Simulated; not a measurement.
# Ba2FeMoS6, PBE: a self-consistent calculation at fixed positions

Program: an electronic-structure code (development build), plane waves with its own PAW datasets. The cell is a known structure type with other elements put in, then strained and with its atoms displaced. It was generated, and needn't be a real material.

## Input

Lengths are in Å, energies in eV and positions fractional. Keys for the starting density, mixing and convergence are left out.

```yaml
crystal:
  lattice:
    - [-0.008238, 4.479953, 4.461527]
    - [4.604902, -0.007283, 4.460571]
    - [4.662676, 4.536771, -0.065057]
  atoms:
    - { symbol: Ba, position: [0.258784, 0.202589, 0.297256] }
    - { symbol: Ba, position: [0.785674, 0.75695, 0.721645] }
    - { symbol: Fe, position: [0.493891, 0.491459, 0.515467] }
    - { symbol: Mo, position: [0.006226, 0.023521, 0.98443] }
    - { symbol: S, position: [0.751303, 0.258313, 0.24227] }
    - { symbol: S, position: [0.239123, 0.737244, 0.227042] }
    - { symbol: S, position: [0.244208, 0.777192, 0.725635] }
    - { symbol: S, position: [0.744037, 0.234669, 0.744211] }
    - { symbol: S, position: [0.26512, 0.240593, 0.762858] }
    - { symbol: S, position: [0.75557, 0.727875, 0.239373] }
kpoints:
  mp_grid: { grid: [4, 4, 4], shift: [0.5, 0.5, 0.5] }
magnetization:
  spin_polarized: false
scf:
  occupations: { method: cold, width: 0.2008 }
  lower_state_search: "off"
hamiltonian:
  pseudopotentials: { kind: paw }
  xc: pbe
basis:
  ecutwfc: 420
```

## Result

- Free energy: -26755.6447 eV per cell, -2675.5645 eV per atom (its zero depends on the PAW datasets)
- Energy extrapolated to zero smearing: -26755.6543 eV per cell
- Valence electrons: 86
- k-points at the start of the run: 32
- Spin: not polarised

Electrons near each atom are the smooth valence density's integral over a sphere (radii in Å: Ba 1.40, Fe 1.40, Mo 1.40, S 1.32). The spheres may overlap, only waves up to 11 Å⁻¹ are summed, and the values aren't ionic charges.

| Atom | Electrons |
|---|---|
| Ba 1 | 7.45 |
| Ba 2 | 7.42 |
| Fe 3 | 16.26 |
| Mo 4 | 13.31 |
| S 5 | 5.53 |
| S 6 | 5.59 |
| S 7 | 5.59 |
| S 8 | 5.61 |
| S 9 | 5.72 |
| S 10 | 5.46 |

Long-wave Fourier components of the smooth valence density, as its integral over the cell times exp(-iG·r), in electrons:

| h k l | d, Å | Re | Im |
|---|---|---|---|
| 0 0 1 | 5.319 | -5.39 | 2.59 |
| 0 1 0 | 5.231 | -0.48 | -2.13 |
| 1 0 0 | 5.231 | -1.68 | -1.09 |
| 1 1 1 | 5.218 | -4.10 | -0.72 |
| 0 1 1 | 4.637 | 20.4 | 0.44 |
| 1 0 1 | 4.511 | 20.8 | 1.34 |
| 1 1 0 | 4.493 | 20.5 | -0.51 |
| 1 1 2 | 3.251 | 21.9 | -4.66 |
| 1 0 -1 | 3.250 | 21.3 | 0.54 |
| 1 -1 0 | 3.217 | 21.4 | -2.83 |
| 0 1 -1 | 3.206 | 20.5 | -0.75 |
| 1 2 1 | 3.204 | 21.1 | 0.74 |
| 2 1 1 | 3.161 | 21.5 | -3.60 |
| 0 1 2 | 2.804 | -0.47 | 2.14 |

This state isn't known to be the ground state.
